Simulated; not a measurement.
# Al3Y3Ge2Ni, PBE: a self-consistent calculation at fixed positions

Program: an electronic-structure code (development build), plane waves with its own PAW datasets. The cell is strained, with displaced atoms. It was generated, and needn't be a real material.

## Input

Lengths are in Å, energies in eV and positions fractional. Keys for the starting density, mixing and convergence are left out.

```yaml
crystal:
  lattice:
    - [6.877032, 0.061323, -0.009569]
    - [0.061323, 7.064777, -0.146475]
    - [-0.005724, -0.087624, 4.180444]
  atoms:
    - { symbol: Al, position: [0.216019, 0.986107, 0.499164] }
    - { symbol: Al, position: [0.768203, 0.783384, 0.481742] }
    - { symbol: Al, position: [0.018191, 0.236225, 0.521858] }
    - { symbol: "Y", position: [0.574084, 0.00123, 0.018139] }
    - { symbol: "Y", position: [0.412027, 0.402948, 0.995706] }
    - { symbol: "Y", position: [0.001614, 0.591452, 0.992408] }
    - { symbol: Ge, position: [0.321375, 0.677638, 0.469757] }
    - { symbol: Ge, position: [0.680774, 0.345025, 0.531128] }
    - { symbol: Ni, position: [0.999309, 0.00218, 0.012737] }
kpoints:
  mp_grid: { grid: [3, 3, 4], shift: [0.0, 0.5, 0.5] }
magnetization:
  spin_polarized: false
scf:
  occupations: { method: fermi_dirac }
  lower_state_search: "off"
hamiltonian:
  pseudopotentials: { kind: paw }
  xc: pbe
basis:
  ecutwfc: 420
```

## Result

- Free energy: -27588.3010 eV per cell, -3065.3668 eV per atom (its zero depends on the PAW datasets)
- Energy extrapolated to zero smearing: -27588.1907 eV per cell
- Valence electrons: 88
- k-points at the start of the run: 18
- Spin: not polarised

Electrons near each atom are the smooth valence density's integral over a sphere (radii in Å: Al 1.40, Y 1.40, Ge 1.40, Ni 1.38). The spheres may overlap, only waves up to 11 Å⁻¹ are summed, and the values aren't ionic charges.

| Atom | Electrons |
|---|---|
| Al 1 | 2.40 |
| Al 2 | 1.97 |
| Al 3 | 2.25 |
| Y 4 | 8.87 |
| Y 5 | 9.01 |
| Y 6 | 8.91 |
| Ge 7 | 13.03 |
| Ge 8 | 12.97 |
| Ni 9 | 17.46 |

Long-wave Fourier components of the smooth valence density, as its integral over the cell times exp(-iG·r), in electrons:

| h k l | d, Å | Re | Im |
|---|---|---|---|
| 0 1 0 | 7.059 | 0.85 | 0.54 |
| 1 0 0 | 6.876 | 2.04 | -0.84 |
| 1 1 0 | 4.969 | 28.4 | 10.7 |
| 1 -1 0 | 4.883 | -1.10 | -1.64 |
| 0 0 1 | 4.178 | 10.6 | -1.43 |
| 0 1 -1 | 3.663 | 16.0 | 1.44 |
| 1 0 -1 | 3.574 | 20.9 | -0.09 |
| 1 0 1 | 3.567 | 14.6 | -0.64 |
| 0 1 1 | 3.531 | 23.3 | -3.75 |
| 0 2 0 | 3.530 | 14.2 | 1.53 |
| 2 0 0 | 3.438 | 12.7 | 0.32 |
| 1 1 -1 | 3.248 | -13.1 | 14.2 |
| 1 -1 1 | 3.218 | 23.8 | -0.45 |
| 1 2 0 | 3.163 | 0.18 | -7.92 |

This state isn't known to be the ground state.
